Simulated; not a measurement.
# V2Cl2O2, BLYP: a self-consistent calculation at fixed positions

Program: an electronic-structure code (development build), plane waves with its own PAW datasets. The cell matches entry 2106692 of the Crystallography Open Database, at 0.982 times its volume per atom.

## Input

Lengths are in Å, energies in eV and positions fractional. Keys for the starting density, mixing and convergence are left out.

```yaml
crystal:
  lattice:
    - [3.7574364, 0.0, 0.0]
    - [0.0, 3.28030162, 0.0]
    - [0.0, 0.0, 7.86278357]
  atoms:
    - { symbol: V, position: [0.0, 0.5, 0.1148] }
    - { symbol: V, position: [0.5, 0.0, 0.8852] }
    - { symbol: Cl, position: [0.0, 0.0, 0.3279] }
    - { symbol: Cl, position: [0.5, 0.5, 0.6721] }
    - { symbol: O, position: [0.0, 0.0, 0.9542] }
    - { symbol: O, position: [0.5, 0.5, 0.0458] }
kpoints:
  mp_grid: { grid: [5, 6, 3], shift: [0.0, 0.0, 0.0] }
magnetization:
  spin_polarized: true
scf:
  occupations: { method: fermi_dirac }
hamiltonian:
  pseudopotentials: { kind: paw }
  xc: blyp
basis:
  ecutwfc: 420
```

## Result

- Free energy: -9152.1464 eV per cell, -1525.3577 eV per atom (its zero depends on the PAW datasets)
- Energy extrapolated to zero smearing: -9152.0685 eV per cell
- Valence electrons: 52
- k-points at the start of the run: 24
- Spin: collinear
- Total spin moment of the cell: about 4.0 μB

Electrons near each atom are the smooth valence density's integral over a sphere (radii in Å: V 1.40, Cl 1.28, O 0.95). The spheres may overlap, only waves up to 11 Å⁻¹ are summed, and the values aren't ionic charges. The spin moments are the program's own, from other spheres that don't overlap.

| Atom | Electrons | Spin moment, μB |
|---|---|---|
| V 1 | 12.69 | 1.50 |
| V 2 | 12.69 | 1.50 |
| Cl 3 | 6.29 | 0.01 |
| Cl 4 | 6.29 | 0.01 |
| O 5 | 5.79 | 0.01 |
| O 6 | 5.79 | 0.01 |

Long-wave Fourier components of the smooth valence density, as its integral over the cell times exp(-iG·r), in electrons:

| h k l | d, Å | Re | Im |
|---|---|---|---|
| 0 0 1 | 7.863 | 23.0 | 0.00 |
| 0 0 2 | 3.931 | 5.75 | 0.00 |
| 1 0 1 | 3.390 | 0.00 | -16.3 |
| 1 0 -1 | 3.390 | 0.00 | 16.3 |
| 0 1 1 | 3.027 | 0.00 | 7.20 |
| 0 1 -1 | 3.027 | 0.00 | -7.20 |
| 1 0 2 | 2.716 | 0.00 | -5.87 |
| 1 0 -2 | 2.716 | 0.00 | 5.87 |
| 0 0 3 | 2.621 | 2.55 | 0.00 |
| 0 1 2 | 2.519 | 0.00 | 23.0 |
| 0 1 -2 | 2.519 | 0.00 | -23.0 |
| 1 1 0 | 2.471 | -1.48 | 0.00 |
| 1 -1 0 | 2.471 | -1.48 | 0.00 |
| 1 1 1 | 2.357 | -5.23 | 0.00 |

This state isn't known to be the ground state.
